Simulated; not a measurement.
# Al8O23La8, PBE: a self-consistent calculation at fixed positions

Program: an electronic-structure code (development build), plane waves with its own PAW datasets. The cell is a crystal's, with a point defect. It was generated, and needn't be a real material.

## Input

Lengths are in Å, energies in eV and positions fractional. Keys for the starting density, mixing and convergence are left out.

```yaml
crystal:
  lattice:
    - [7.57307711, 0.0, 0.0]
    - [0.0, 7.57307711, 0.0]
    - [0.0, 0.0, 7.57307711]
  atoms:
    - { symbol: Al, position: [0.0, 0.0, 0.0] }
    - { symbol: Al, position: [0.0, 0.0, 0.5] }
    - { symbol: Al, position: [0.0, 0.5, 0.0] }
    - { symbol: Al, position: [0.0, 0.5, 0.5] }
    - { symbol: Al, position: [0.5, 0.0, 0.0] }
    - { symbol: Al, position: [0.5, 0.0, 0.5] }
    - { symbol: Al, position: [0.5, 0.5, 0.996757439], spin: 0.5 }
    - { symbol: Al, position: [0.5, 0.5, 0.503242561], spin: 0.5 }
    - { symbol: O, position: [0.25, 0.0, 0.0] }
    - { symbol: O, position: [0.25, 0.0, 0.5] }
    - { symbol: O, position: [0.25, 0.5, 0.0] }
    - { symbol: O, position: [0.25, 0.5, 0.5] }
    - { symbol: O, position: [0.75, 0.0, 0.0] }
    - { symbol: O, position: [0.75, 0.0, 0.5] }
    - { symbol: O, position: [0.75, 0.5, 0.0] }
    - { symbol: O, position: [0.75, 0.5, 0.5] }
    - { symbol: O, position: [0.0, 0.25, 0.0] }
    - { symbol: O, position: [0.0, 0.25, 0.5] }
    - { symbol: O, position: [0.0, 0.75, 0.0] }
    - { symbol: O, position: [0.0, 0.75, 0.5] }
    - { symbol: O, position: [0.5, 0.25, 0.0] }
    - { symbol: O, position: [0.5, 0.25, 0.5] }
    - { symbol: O, position: [0.5, 0.75, 0.0] }
    - { symbol: O, position: [0.5, 0.75, 0.5] }
    - { symbol: O, position: [0.0, 0.0, 0.25] }
    - { symbol: O, position: [0.0, 0.0, 0.75] }
    - { symbol: O, position: [0.0, 0.5, 0.25] }
    - { symbol: O, position: [0.0, 0.5, 0.75] }
    - { symbol: O, position: [0.5, 0.0, 0.25] }
    - { symbol: O, position: [0.5, 0.0, 0.75] }
    - { symbol: O, position: [0.5, 0.5, 0.25] }
    - { symbol: La, position: [0.25, 0.25, 0.25] }
    - { symbol: La, position: [0.25, 0.25, 0.75] }
    - { symbol: La, position: [0.25, 0.75, 0.25] }
    - { symbol: La, position: [0.25, 0.75, 0.75] }
    - { symbol: La, position: [0.75, 0.25, 0.25] }
    - { symbol: La, position: [0.75, 0.25, 0.75] }
    - { symbol: La, position: [0.75, 0.75, 0.25] }
    - { symbol: La, position: [0.75, 0.75, 0.75] }
kpoints:
  mp_grid: { grid: [3, 3, 3], shift: [0.5, 0.5, 0.5] }
magnetization:
  spin_polarized: true
scf:
  occupations: { method: fermi_dirac, width: 0.0267 }
hamiltonian:
  pseudopotentials: { kind: paw }
  xc: pbe
basis:
  ecutwfc: 420
total_charge: 1
```

## Result

- Free energy: -67432.9222 eV per cell, -1729.0493 eV per atom (its zero depends on the PAW datasets)
- Energy extrapolated to zero smearing: -67432.9222 eV per cell
- Valence electrons: 249
- k-points at the start of the run: 6
- Spin: collinear

Electrons near each atom are the smooth valence density's integral over a sphere (radii in Å: Al 1.40, O 0.95, La 1.40). The spheres may overlap, only waves up to 11 Å⁻¹ are summed, and the values aren't ionic charges. The spin moments are the program's own, from other spheres that don't overlap.

| Atom | Electrons | Spin moment, μB |
|---|---|---|
| Al 1 | 4.06 | 0.00 |
| Al 2 | 4.06 | 0.00 |
| Al 3 | 4.05 | 0.00 |
| Al 4 | 4.05 | 0.00 |
| Al 5 | 4.05 | 0.00 |
| Al 6 | 4.05 | 0.00 |
| Al 7 | 3.63 | 0.01 |
| Al 8 | 3.63 | 0.01 |
| O 9 | 5.80 | 0.00 |
| O 10 | 5.80 | 0.00 |
| O 11 | 5.79 | 0.02 |
| O 12 | 5.79 | 0.02 |
| O 13 | 5.80 | 0.00 |
| O 14 | 5.80 | 0.00 |
| O 15 | 5.79 | 0.02 |
| O 16 | 5.79 | 0.02 |
| O 17 | 5.80 | 0.00 |
| O 18 | 5.80 | 0.00 |
| O 19 | 5.80 | 0.00 |
| O 20 | 5.80 | 0.00 |
| O 21 | 5.79 | 0.02 |
| O 22 | 5.79 | 0.02 |
| O 23 | 5.79 | 0.02 |
| O 24 | 5.79 | 0.02 |
| O 25 | 5.80 | 0.00 |
| O 26 | 5.79 | 0.01 |
| O 27 | 5.80 | 0.01 |
| O 28 | 5.80 | 0.00 |
| O 29 | 5.80 | 0.01 |
| O 30 | 5.80 | 0.00 |
| O 31 | 5.79 | 0.00 |
| La 32 | 8.16 | 0.00 |
| La 33 | 8.17 | 0.03 |
| La 34 | 8.16 | 0.00 |
| La 35 | 8.17 | 0.03 |
| La 36 | 8.16 | 0.00 |
| La 37 | 8.17 | 0.03 |
| La 38 | 8.16 | 0.00 |
| La 39 | 8.17 | 0.03 |

Long-wave Fourier components of the smooth valence density, as its integral over the cell times exp(-iG·r), in electrons:

| h k l | d, Å | Re | Im |
|---|---|---|---|
| 0 0 1 | 7.573 | 0.00 | -5.76 |
| 0 1 0 | 7.573 | 5.90 | 0.00 |
| 1 0 0 | 7.573 | 5.90 | 0.00 |
| 0 1 1 | 5.355 | 0.00 | 5.54 |
| 0 1 -1 | 5.355 | 0.00 | -5.54 |
| 1 0 1 | 5.355 | 0.00 | 5.54 |
| 1 0 -1 | 5.355 | 0.00 | -5.54 |
| 1 1 0 | 5.355 | -5.59 | 0.00 |
| 1 -1 0 | 5.355 | -5.59 | 0.00 |
| 1 1 1 | 4.372 | 0.00 | -5.37 |
| 1 1 -1 | 4.372 | 0.00 | 5.37 |
| 1 -1 1 | 4.372 | 0.00 | -5.37 |
| 1 -1 -1 | 4.372 | 0.00 | 5.37 |
| 0 0 2 | 3.787 | 8.95 | 0.00 |

This state isn't known to be the ground state.
